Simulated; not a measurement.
# Ba2Fe2Mn2O2, a composed functional: a self-consistent calculation at fixed positions

Program: an electronic-structure code (development build), plane waves with its own PAW datasets. The cell is a known structure type with other elements put in, at an estimated volume. It was generated, and needn't be a real material.

## Input

Lengths are in Å, energies in eV and positions fractional. Keys for the starting density, mixing and convergence are left out.

```yaml
crystal:
  lattice:
    - [3.8313629, 0.0, 0.0]
    - [1.91568145, -6.21529003, 0.0]
    - [0.0, 0.0, -5.91593952]
  atoms:
    - { symbol: Ba, position: [0.39205, 0.2159, 0.75] }
    - { symbol: Ba, position: [0.60795, 0.7841, 0.25] }
    - { symbol: Fe, position: [0.09778, 0.80444, 0.75] }
    - { symbol: Fe, position: [0.90222, 0.19556, 0.25] }
    - { symbol: Mn, position: [0.69394, 0.61212, 0.75] }
    - { symbol: Mn, position: [0.30606, 0.38788, 0.25] }
    - { symbol: O, position: [0.0, 0.0, 0.0] }
    - { symbol: O, position: [0.0, 0.0, 0.5] }
kpoints:
  mp_grid: { grid: [5, 3, 3], shift: [0.5, 0.0, 0.5] }
magnetization:
  spin_polarized: false
scf:
  occupations: { method: cold, width: 0.0366 }
  lower_state_search: "off"
hamiltonian:
  pseudopotentials: { kind: paw }
  xc: { exchange: rpw86, correlation: pbe }
basis:
  ecutwfc: 420
```

## Result

- Free energy: -30011.4344 eV per cell, -3751.4293 eV per atom (its zero depends on the PAW datasets)
- Energy extrapolated to zero smearing: -30011.4327 eV per cell
- Valence electrons: 94
- k-points at the start of the run: 16
- Spin: not polarised

Electrons near each atom are the smooth valence density's integral over a sphere (radii in Å: Ba 1.40, Fe 1.40, Mn 1.40, O 0.95). The spheres may overlap, only waves up to 11 Å⁻¹ are summed, and the values aren't ionic charges.

| Atom | Electrons |
|---|---|
| Ba 1 | 7.48 |
| Ba 2 | 7.48 |
| Fe 3 | 16.18 |
| Fe 4 | 16.18 |
| Mn 5 | 14.50 |
| Mn 6 | 14.50 |
| O 7 | 5.68 |
| O 8 | 5.68 |

Long-wave Fourier components of the smooth valence density, as its integral over the cell times exp(-iG·r), in electrons:

| h k l | d, Å | Re | Im |
|---|---|---|---|
| 0 1 0 | 6.215 | 3.43 | 0.00 |
| 0 1 1 | 4.285 | -30.3 | 0.00 |
| 0 1 -1 | 4.285 | 30.3 | 0.00 |
| 1 0 0 | 3.661 | 15.0 | 0.00 |
| 1 1 0 | 3.661 | 15.0 | 0.00 |
| 1 0 1 | 3.113 | -1.89 | 0.00 |
| 1 0 -1 | 3.113 | 1.89 | 0.00 |
| 1 1 1 | 3.113 | 1.89 | 0.00 |
| 1 1 -1 | 3.113 | -1.89 | 0.00 |
| 0 2 0 | 3.108 | -12.3 | 0.00 |
| 0 0 2 | 2.958 | -40.9 | 0.00 |
| 1 2 0 | 2.813 | 22.7 | 0.00 |
| 1 -1 0 | 2.813 | 22.7 | 0.00 |
| 0 2 1 | 2.751 | 8.39 | 0.00 |

This state isn't known to be the ground state.
